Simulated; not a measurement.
# Sm2Sb2, PBE +U: a self-consistent calculation at fixed positions

Program: an electronic-structure code (development build), plane waves with its own PAW datasets. The cell matches entry 9008720 of the Crystallography Open Database, at 1.044 times its volume per atom.

## Input

Lengths are in Å, energies in eV and positions fractional. Keys for the starting density, mixing and convergence are left out.

```yaml
crystal:
  lattice:
    - [3.18055529, 3.18055529, 6.36111058]
    - [-3.18055529, 3.18055529, 0.0]
    - [3.18055529, 3.18055529, 0.0]
  atoms:
    - { symbol: Sm, position: [0.0, 0.0, 0.0], spin: 5.0 }
    - { symbol: Sm, position: [0.5, 0.5, 0.0], spin: -5.0 }
    - { symbol: Sb, position: [0.0, 0.5, 0.5] }
    - { symbol: Sb, position: [0.5, 0.0, 0.5] }
kpoints:
  mp_grid: { grid: [3, 4, 5], shift: [0.5, 0.5, 0.5] }
magnetization:
  spin_polarized: true
scf:
  occupations: { method: fermi_dirac }
hamiltonian:
  pseudopotentials: { kind: paw }
  xc: pbe
  hubbard:
    projectors: all-electron-ortho-atomic
    sites: [{ species: Sm, l: f, u_eff: 5.27 }]
basis:
  ecutwfc: 420
```

## Result

- Free energy: -29460.1637 eV per cell, -7365.0409 eV per atom (its zero depends on the PAW datasets)
- Energy extrapolated to zero smearing: -29460.0801 eV per cell
- Valence electrons: 62
- k-points at the start of the run: 30 (the crystal's symmetry wasn't imposed)
- Spin: collinear
- Total spin moment of the cell: about 0.0 μB

Electrons near each atom are the smooth valence density's integral over a sphere (radii in Å: Sm 1.40, Sb 1.40). The spheres may overlap, only waves up to 11 Å⁻¹ are summed, and the values aren't ionic charges. The spin moments are the program's own, from other spheres that don't overlap.

| Atom | Electrons | Spin moment, μB |
|---|---|---|
| Sm 1 | 13.65 | 5.41 |
| Sm 2 | 13.65 | -5.41 |
| Sb 3 | 13.25 | -0.02 |
| Sb 4 | 13.25 | 0.02 |

Long-wave Fourier components of the smooth valence density, as its integral over the cell times exp(-iG·r), in electrons:

| h k l | d, Å | Re | Im |
|---|---|---|---|
| 1 1 0 | 3.673 | -0.28 | 0.00 |
| 1 -1 0 | 3.673 | -0.28 | 0.00 |
| 0 0 1 | 3.673 | -0.28 | 0.00 |
| 2 0 1 | 3.673 | -0.29 | 0.00 |
| 1 1 1 | 3.181 | 36.9 | 0.00 |
| 2 0 0 | 3.181 | 36.9 | 0.00 |
| 1 -1 1 | 3.181 | 36.9 | 0.00 |
| 0 2 0 | 2.249 | 25.7 | 0.00 |
| 1 1 -1 | 2.249 | 25.7 | 0.00 |
| 1 -1 -1 | 2.249 | 25.7 | 0.00 |
| 3 1 1 | 2.249 | 25.7 | 0.00 |
| 3 -1 1 | 2.249 | 25.7 | 0.00 |
| 2 0 2 | 2.249 | 25.7 | 0.00 |
| 1 2 1 | 2.012 | -0.02 | 0.00 |

This state isn't known to be the ground state. An open f shell has many self-consistent states, and a run often ends in a higher one.
